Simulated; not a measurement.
# Bi4Re3, a composed functional: a self-consistent calculation at fixed positions

Program: an electronic-structure code (development build), plane waves with its own PAW datasets. The cell is a known structure type with other elements put in, at an estimated volume. It was generated, and needn't be a real material.

## Input

Lengths are in Å, energies in eV and positions fractional. Keys for the starting density, mixing and convergence are left out.

```yaml
crystal:
  lattice:
    - [2.02423513, 3.50607309, 0.0]
    - [-2.02423513, 3.50607309, 0.0]
    - [0.0, -2.33738172, 12.74373693]
  atoms:
    - { symbol: Bi, position: [0.142, 0.142, 0.426] }
    - { symbol: Bi, position: [0.858, 0.858, 0.574] }
    - { symbol: Bi, position: [0.287, 0.287, 0.861] }
    - { symbol: Bi, position: [0.713, 0.713, 0.139] }
    - { symbol: Re, position: [0.0, 0.0, 0.0] }
    - { symbol: Re, position: [0.426, 0.426, 0.278] }
    - { symbol: Re, position: [0.574, 0.574, 0.722] }
kpoints:
  mp_grid: { grid: [5, 5, 2], shift: [0.5, 0.5, 0.0] }
magnetization:
  spin_polarized: false
scf:
  occupations: { method: fermi_dirac }
  lower_state_search: "off"
hamiltonian:
  pseudopotentials: { kind: paw }
  xc: { exchange: { pbe: 0.87, rpbe: 0.13 }, correlation: pbe }
basis:
  ecutwfc: 420
```

## Result

- Free energy: -82192.4913 eV per cell, -11741.7845 eV per atom (its zero depends on the PAW datasets)
- Energy extrapolated to zero smearing: -82192.2951 eV per cell
- Valence electrons: 105
- k-points at the start of the run: 18
- Spin: not polarised

Electrons near each atom are the smooth valence density's integral over a sphere (radii in Å: Bi 1.40, Re 1.40). The spheres may overlap, only waves up to 11 Å⁻¹ are summed, and the values aren't ionic charges.

| Atom | Electrons |
|---|---|
| Bi 1 | 12.90 |
| Bi 2 | 12.90 |
| Bi 3 | 12.91 |
| Bi 4 | 12.91 |
| Re 5 | 13.33 |
| Re 6 | 13.29 |
| Re 7 | 13.29 |

Long-wave Fourier components of the smooth valence density, as its integral over the cell times exp(-iG·r), in electrons:

| h k l | d, Å | Re | Im |
|---|---|---|---|
| 0 0 1 | 12.744 | 2.17 | 0.00 |
| 0 0 2 | 6.372 | -0.65 | 0.00 |
| 1 0 0 | 3.491 | -0.23 | 0.00 |
| 0 1 0 | 3.491 | -0.23 | 0.00 |
| 1 1 -1 | 3.491 | -0.23 | 0.00 |
| 1 0 -1 | 3.449 | 0.69 | 0.00 |
| 0 1 -1 | 3.449 | 0.69 | 0.00 |
| 1 1 0 | 3.449 | 0.70 | 0.00 |
| 1 0 1 | 3.292 | -1.50 | 0.00 |
| 1 1 -2 | 3.292 | -1.50 | 0.00 |
| 0 1 1 | 3.292 | -1.50 | 0.00 |
| 1 0 -2 | 3.187 | 1.11 | 0.00 |
| 0 1 -2 | 3.187 | 1.11 | 0.00 |
| 1 1 1 | 3.187 | 1.12 | 0.00 |

This state isn't known to be the ground state.
